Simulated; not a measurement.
# Pr2C2Ga6, PBE: a self-consistent calculation at fixed positions

Program: an electronic-structure code (development build), plane waves with its own PAW datasets. The cell is a known structure type with other elements put in, at an estimated volume. It was generated, and needn't be a real material.

## Input

Lengths are in Å, energies in eV and positions fractional. Keys for the starting density, mixing and convergence are left out.

```yaml
crystal:
  lattice:
    - [0.0, 8.22709232, 0.0]
    - [4.11354616, 0.0, 0.0]
    - [2.05677308, 2.05677308, -5.12531828]
  atoms:
    - { symbol: Pr, position: [0.0743, 0.1486, 0.7028], spin: 2.0 }
    - { symbol: Pr, position: [0.5743, 0.1486, 0.7028], spin: -2.0 }
    - { symbol: C, position: [0.25904, 0.51808, 0.96384] }
    - { symbol: C, position: [0.75904, 0.51808, 0.96384] }
    - { symbol: Ga, position: [0.44921, 0.39842, 0.20316] }
    - { symbol: Ga, position: [0.94921, 0.39842, 0.20316] }
    - { symbol: Ga, position: [0.19921, 0.89842, 0.20316] }
    - { symbol: Ga, position: [0.69921, 0.89842, 0.20316] }
    - { symbol: Ga, position: [0.3722, 0.7444, 0.5112] }
    - { symbol: Ga, position: [0.8722, 0.7444, 0.5112] }
kpoints:
  mp_grid: { grid: [3, 5, 4], shift: [0.0, 0.5, 0.0] }
magnetization:
  spin_polarized: true
scf:
  occupations: { method: gaussian, width: 0.0188 }
hamiltonian:
  pseudopotentials: { kind: paw }
  xc: pbe
basis:
  ecutwfc: 420
```

## Result

- Free energy: -37066.9968 eV per cell, -3706.6997 eV per atom (its zero depends on the PAW datasets)
- Energy extrapolated to zero smearing: -37066.9959 eV per cell
- Valence electrons: 112
- k-points at the start of the run: 31
- Spin: collinear
- Total spin moment of the cell: about 0.0 μB

Electrons near each atom are the smooth valence density's integral over a sphere (radii in Å: Pr 1.40, C 1.06, Ga 1.40). The spheres may overlap, only waves up to 11 Å⁻¹ are summed, and the values aren't ionic charges. The spin moments are the program's own, from other spheres that don't overlap.

| Atom | Electrons | Spin moment, μB |
|---|---|---|
| Pr 1 | 10.51 | 2.14 |
| Pr 2 | 10.51 | -2.14 |
| C 3 | 3.41 | 0.01 |
| C 4 | 3.41 | -0.01 |
| Ga 5 | 12.11 | 0.00 |
| Ga 6 | 12.11 | 0.00 |
| Ga 7 | 12.11 | 0.00 |
| Ga 8 | 12.11 | 0.00 |
| Ga 9 | 12.34 | 0.00 |
| Ga 10 | 12.34 | 0.00 |

Long-wave Fourier components of the smooth valence density, as its integral over the cell times exp(-iG·r), in electrons:

| h k l | d, Å | Re | Im |
|---|---|---|---|
| 0 0 1 | 5.125 | -8.51 | -21.9 |
| 0 1 0 | 3.818 | 2.47 | 9.09 |
| 0 1 1 | 3.818 | 2.48 | -9.09 |
| 2 0 0 | 3.818 | 2.46 | 9.11 |
| 2 0 1 | 3.818 | 2.47 | -9.10 |
| 2 1 1 | 2.909 | -2.66 | 0.01 |
| 2 -1 0 | 2.909 | -2.64 | 0.00 |
| 0 1 2 | 2.628 | -10.6 | 18.4 |
| 0 1 -1 | 2.628 | -10.6 | -18.4 |
| 2 0 2 | 2.628 | -10.6 | 18.4 |
| 2 0 -1 | 2.628 | -10.6 | -18.4 |
| 0 0 2 | 2.563 | -14.8 | -23.8 |
| 2 1 0 | 2.530 | -24.6 | -41.5 |
| 2 1 2 | 2.530 | -24.6 | 41.5 |

This state isn't known to be the ground state. An open f shell has many self-consistent states, and a run often ends in a higher one.
